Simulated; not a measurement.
# CrF6Mg, PBEsol: a self-consistent calculation at fixed positions

Program: an electronic-structure code (development build), plane waves with its own PAW datasets. The cell is strained, with displaced atoms. It was generated, and needn't be a real material.

## Input

Lengths are in Å, energies in eV and positions fractional. Keys for the starting density, mixing and convergence are left out.

```yaml
crystal:
  lattice:
    - [5.03145, -0.031909, 0.005836]
    - [-2.543359, 4.42219, -0.030042]
    - [0.023445, -2.964439, 4.284821]
  atoms:
    - { symbol: Cr, position: [0.010565, 0.013684, 0.988693] }
    - { symbol: F, position: [0.295101, 0.928214, 0.773057] }
    - { symbol: F, position: [0.825934, 0.104312, 0.756377] }
    - { symbol: F, position: [0.642503, 0.487457, 0.75133] }
    - { symbol: F, position: [0.784837, 0.055795, 0.223043] }
    - { symbol: F, position: [0.110817, 0.910535, 0.253064] }
    - { symbol: F, position: [0.336072, 0.542426, 0.264033] }
    - { symbol: Mg, position: [0.50939, 0.021823, 0.545363] }
kpoints:
  mp_grid: { grid: [5, 5, 4], shift: [0.0, 0.0, 0.0] }
magnetization:
  spin_polarized: true
  magnetic_field: 11.71
scf:
  occupations: { method: fermi_dirac }
hamiltonian:
  pseudopotentials: { kind: paw }
  xc: pbesol
basis:
  ecutwfc: 420
```

## Result

- Free energy: -10067.6073 eV per cell, -1258.4509 eV per atom (its zero depends on the PAW datasets)
- Energy extrapolated to zero smearing: -10067.5322 eV per cell
- Valence electrons: 66
- k-points at the start of the run: 51
- Spin: collinear
- Total spin moment of the cell: about 2.0 μB

Electrons near each atom are the smooth valence density's integral over a sphere (radii in Å: Cr 1.40, F 0.96, Mg 1.40). The spheres may overlap, only waves up to 11 Å⁻¹ are summed, and the values aren't ionic charges. The spin moments are the program's own, from other spheres that don't overlap.

| Atom | Electrons | Spin moment, μB |
|---|---|---|
| Cr 1 | 14.94 | 1.49 |
| F 2 | 6.79 | 0.00 |
| F 3 | 6.79 | 0.00 |
| F 4 | 6.75 | 0.00 |
| F 5 | 6.77 | 0.01 |
| F 6 | 6.70 | 0.00 |
| F 7 | 6.74 | 0.00 |
| Mg 8 | 12.07 | 0.00 |

Long-wave Fourier components of the smooth valence density, as its integral over the cell times exp(-iG·r), in electrons:

| h k l | d, Å | Re | Im |
|---|---|---|---|
| 0 0 1 | 4.266 | 4.70 | 3.13 |
| 0 1 -1 | 4.182 | 0.62 | -2.45 |
| 1 -1 0 | 4.145 | 3.80 | 2.14 |
| 1 0 0 | 4.110 | 2.83 | 0.87 |
| 1 -1 1 | 3.636 | 25.8 | -4.88 |
| 0 1 0 | 3.608 | 26.4 | -0.69 |
| 1 0 -1 | 3.602 | 25.1 | 6.72 |
| 0 1 -2 | 2.604 | 8.19 | 0.73 |
| 1 -1 -1 | 2.576 | 5.82 | 5.74 |
| 1 0 1 | 2.571 | 8.36 | -5.99 |
| 1 -2 1 | 2.551 | 2.19 | -5.07 |
| 1 1 -1 | 2.523 | 1.76 | 0.95 |
| 2 -1 0 | 2.516 | 5.48 | 2.44 |
| 1 -1 2 | 2.220 | 2.43 | 2.07 |

This state isn't known to be the ground state.
